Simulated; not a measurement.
# Ce6N2Zn2, PBE: a self-consistent calculation at fixed positions

Program: an electronic-structure code (development build), plane waves with its own PAW datasets. The cell is a known structure type with other elements put in, at an estimated volume. It was generated, and needn't be a real material.

## Input

Lengths are in Å, energies in eV and positions fractional. Keys for the starting density, mixing and convergence are left out.

```yaml
crystal:
  lattice:
    - [4.876139, 0.0, 4.876139]
    - [0.0, 4.876139, 0.0]
    - [4.876139, 0.0, -4.876139]
  atoms:
    - { symbol: Ce, position: [0.25, 0.5, 0.25] }
    - { symbol: Ce, position: [0.75, 0.5, 0.75] }
    - { symbol: Ce, position: [0.25, 0.5, 0.75] }
    - { symbol: Ce, position: [0.75, 0.5, 0.25] }
    - { symbol: Ce, position: [0.0, 0.0, 0.5] }
    - { symbol: Ce, position: [0.5, 0.0, 0.0] }
    - { symbol: "N", position: [0.0, 0.5, 0.5] }
    - { symbol: "N", position: [0.5, 0.5, 0.0] }
    - { symbol: Zn, position: [0.0, 0.0, 0.0] }
    - { symbol: Zn, position: [0.5, 0.0, 0.5] }
kpoints:
  mp_grid: { grid: [3, 4, 3], shift: [0.5, 0.0, 0.5] }
magnetization:
  spin_polarized: true
  magnetic_field: -44.9
scf:
  occupations: { method: fermi_dirac }
hamiltonian:
  pseudopotentials: { kind: paw }
  xc: pbe
basis:
  ecutwfc: 420
```

## Result

- Free energy: -46866.2866 eV per cell, -4686.6287 eV per atom (its zero depends on the PAW datasets)
- Energy extrapolated to zero smearing: -46865.8701 eV per cell
- Valence electrons: 106
- k-points at the start of the run: 9
- Spin: collinear
- Total spin moment of the cell: about -4.0 μB

Electrons near each atom are the smooth valence density's integral over a sphere (radii in Å: Ce 1.40, N 1.02, Zn 1.40). The spheres may overlap, only waves up to 11 Å⁻¹ are summed, and the values aren't ionic charges. The spin moments are the program's own, from other spheres that don't overlap.

| Atom | Electrons | Spin moment, μB |
|---|---|---|
| Ce 1 | 9.46 | -0.52 |
| Ce 2 | 9.46 | -0.52 |
| Ce 3 | 9.46 | -0.52 |
| Ce 4 | 9.46 | -0.52 |
| Ce 5 | 9.46 | -0.53 |
| Ce 6 | 9.46 | -0.53 |
| N 7 | 4.89 | 0.04 |
| N 8 | 4.89 | 0.04 |
| Zn 9 | 11.08 | -0.01 |
| Zn 10 | 11.08 | -0.01 |

Long-wave Fourier components of the smooth valence density, as its integral over the cell times exp(-iG·r), in electrons:

| h k l | d, Å | Re | Im |
|---|---|---|---|
| 0 1 0 | 4.876 | -4.21 | 0.00 |
| 1 0 1 | 4.876 | -4.21 | 0.00 |
| 1 0 -1 | 4.876 | -4.21 | 0.00 |
| 0 0 2 | 3.448 | 14.6 | 0.00 |
| 1 1 1 | 3.448 | 14.6 | 0.00 |
| 1 1 -1 | 3.448 | 14.6 | 0.00 |
| 1 -1 1 | 3.448 | 14.6 | 0.00 |
| 1 -1 -1 | 3.448 | 14.6 | 0.00 |
| 2 0 0 | 3.448 | 14.6 | 0.00 |
| 0 1 2 | 2.815 | 33.9 | 0.00 |
| 0 1 -2 | 2.815 | 33.9 | 0.00 |
| 2 1 0 | 2.815 | 33.9 | 0.00 |
| 2 -1 0 | 2.815 | 33.9 | 0.00 |
| 0 2 0 | 2.438 | 38.1 | 0.00 |

This state isn't known to be the ground state. An open f shell has many self-consistent states, and a run often ends in a higher one.
